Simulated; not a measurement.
# Ce2Sn2W2, PBE: a self-consistent calculation at fixed positions

Program: an electronic-structure code (development build), plane waves with its own PAW datasets. The cell is a known structure type with other elements put in, then strained and with its atoms displaced. It was generated, and needn't be a real material.

## Input

Lengths are in Å, energies in eV and positions fractional. Keys for the starting density, mixing and convergence are left out.

```yaml
crystal:
  lattice:
    - [2.312843, 4.006452, -0.000209]
    - [-2.313374, 4.006759, -0.000285]
    - [0.000124, -0.000466, 7.551289]
  atoms:
    - { symbol: Ce, position: [0.97571, 0.026581, 0.004131] }
    - { symbol: Ce, position: [0.917514, 0.028521, 0.493254] }
    - { symbol: Sn, position: [0.725099, 0.602258, 0.795915] }
    - { symbol: Sn, position: [0.357533, 0.280542, 0.296164] }
    - { symbol: W, position: [0.703984, 0.630019, 0.212526] }
    - { symbol: W, position: [0.328377, 0.323284, 0.703764] }
kpoints:
  mp_grid: { grid: [5, 5, 3], shift: [0.0, 0.0, 0.0] }
magnetization:
  spin_polarized: false
scf:
  occupations: { method: fermi_dirac }
  lower_state_search: "off"
hamiltonian:
  pseudopotentials: { kind: paw }
  xc: pbe
basis:
  ecutwfc: 420
```

## Result

- Free energy: -45965.5563 eV per cell, -7660.9261 eV per atom (its zero depends on the PAW datasets)
- Energy extrapolated to zero smearing: -45965.3731 eV per cell
- Valence electrons: 80
- k-points at the start of the run: 38
- Spin: not polarised

Electrons near each atom are the smooth valence density's integral over a sphere (radii in Å: Ce 1.40, Sn 1.40, W 1.40). The spheres may overlap, only waves up to 11 Å⁻¹ are summed, and the values aren't ionic charges.

| Atom | Electrons |
|---|---|
| Ce 1 | 9.49 |
| Ce 2 | 9.55 |
| Sn 3 | 12.62 |
| Sn 4 | 12.64 |
| W 5 | 12.44 |
| W 6 | 12.43 |

Long-wave Fourier components of the smooth valence density, as its integral over the cell times exp(-iG·r), in electrons:

| h k l | d, Å | Re | Im |
|---|---|---|---|
| 0 0 1 | 7.551 | -0.69 | -0.87 |
| 0 1 0 | 4.007 | -7.46 | -7.87 |
| 1 1 0 | 4.007 | -8.43 | 0.48 |
| 1 0 0 | 4.006 | -2.52 | 7.32 |
| 0 0 2 | 3.776 | -19.5 | 1.61 |
| 0 1 -1 | 3.539 | -1.35 | 11.7 |
| 1 1 -1 | 3.539 | 0.52 | -10.9 |
| 0 1 1 | 3.539 | -2.49 | 4.24 |
| 1 1 1 | 3.539 | 1.93 | -9.58 |
| 1 0 -1 | 3.539 | 2.76 | 4.54 |
| 1 0 1 | 3.539 | 2.46 | 9.09 |
| 1 1 -2 | 2.748 | 19.9 | 3.44 |
| 0 1 -2 | 2.748 | 19.7 | 1.98 |
| 1 0 -2 | 2.748 | 17.5 | 0.99 |

This state isn't known to be the ground state.
